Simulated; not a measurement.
# HfSnNi, HSE06: a self-consistent calculation at fixed positions

Program: an electronic-structure code (development build), plane waves with its own PAW datasets. The cell is strained, with displaced atoms. It was generated, and needn't be a real material.

## Input

Lengths are in Å, energies in eV and positions fractional. Keys for the starting density, mixing and convergence are left out.

```yaml
crystal:
  lattice:
    - [-0.005252, 3.066323, 3.05746]
    - [3.061333, -0.001439, 3.053647]
    - [3.070976, 3.072154, -0.011082]
  atoms:
    - { symbol: Hf, position: [0.221873, 0.246276, 0.253835] }
    - { symbol: Sn, position: [0.021423, 0.999865, 0.981242] }
    - { symbol: Ni, position: [0.464179, 0.548176, 0.510407], spin: 2.0 }
kpoints:
  mp_grid: { grid: [5, 5, 5], shift: [0, 0, 0] }
magnetization:
  spin_polarized: true
scf:
  occupations: { method: fermi_dirac }
hamiltonian:
  pseudopotentials: { kind: paw }
  xc: hse06
basis:
  ecutwfc: 420
```

## Result

- Free energy: -27586.0680 eV per cell, -9195.3560 eV per atom (its zero depends on the PAW datasets)
- Energy extrapolated to zero smearing: -27586.0448 eV per cell
- Valence electrons: 58
- k-points at the start of the run: 63
- Spin: collinear
- Total spin moment of the cell: about 0.2 μB

Electrons near each atom are the smooth valence density's integral over a sphere (radii in Å: Hf 1.40, Sn 1.40, Ni 1.38). The spheres may overlap, only waves up to 11 Å⁻¹ are summed, and the values aren't ionic charges. The spin moments are the program's own, from other spheres that don't overlap.

| Atom | Electrons | Spin moment, μB |
|---|---|---|
| Hf 1 | 24.29 | -0.01 |
| Sn 2 | 12.69 | 0.02 |
| Ni 3 | 17.72 | 0.18 |

Long-wave Fourier components of the smooth valence density, as the integral over the cell of the density times exp(-iG·r), in electrons:

| h k l | d, Å | Re | Im |
|---|---|---|---|
| 0 0 1 | 3.551 | -5.88 | -17.0 |
| 1 0 0 | 3.542 | -1.71 | -23.3 |
| 0 1 0 | 3.536 | -4.25 | -14.7 |
| 1 1 1 | 3.534 | -8.60 | 20.7 |
| 1 0 1 | 3.070 | 4.55 | -0.62 |
| 0 1 1 | 3.069 | 3.52 | -4.01 |
| 1 1 0 | 3.061 | 4.75 | -5.72 |
| 1 0 -1 | 2.172 | 29.4 | 4.42 |
| 1 1 2 | 2.172 | 29.8 | 0.27 |
| 0 1 -1 | 2.170 | 29.9 | -2.69 |
| 1 -1 0 | 2.169 | 28.6 | 6.90 |
| 2 1 1 | 2.165 | 29.4 | 4.63 |
| 1 2 1 | 2.162 | 28.8 | -2.31 |
| 0 1 2 | 1.854 | -4.15 | 16.2 |

A later search on this cell and these settings reached a state 14 meV per atom lower, so the state above isn't the ground state.
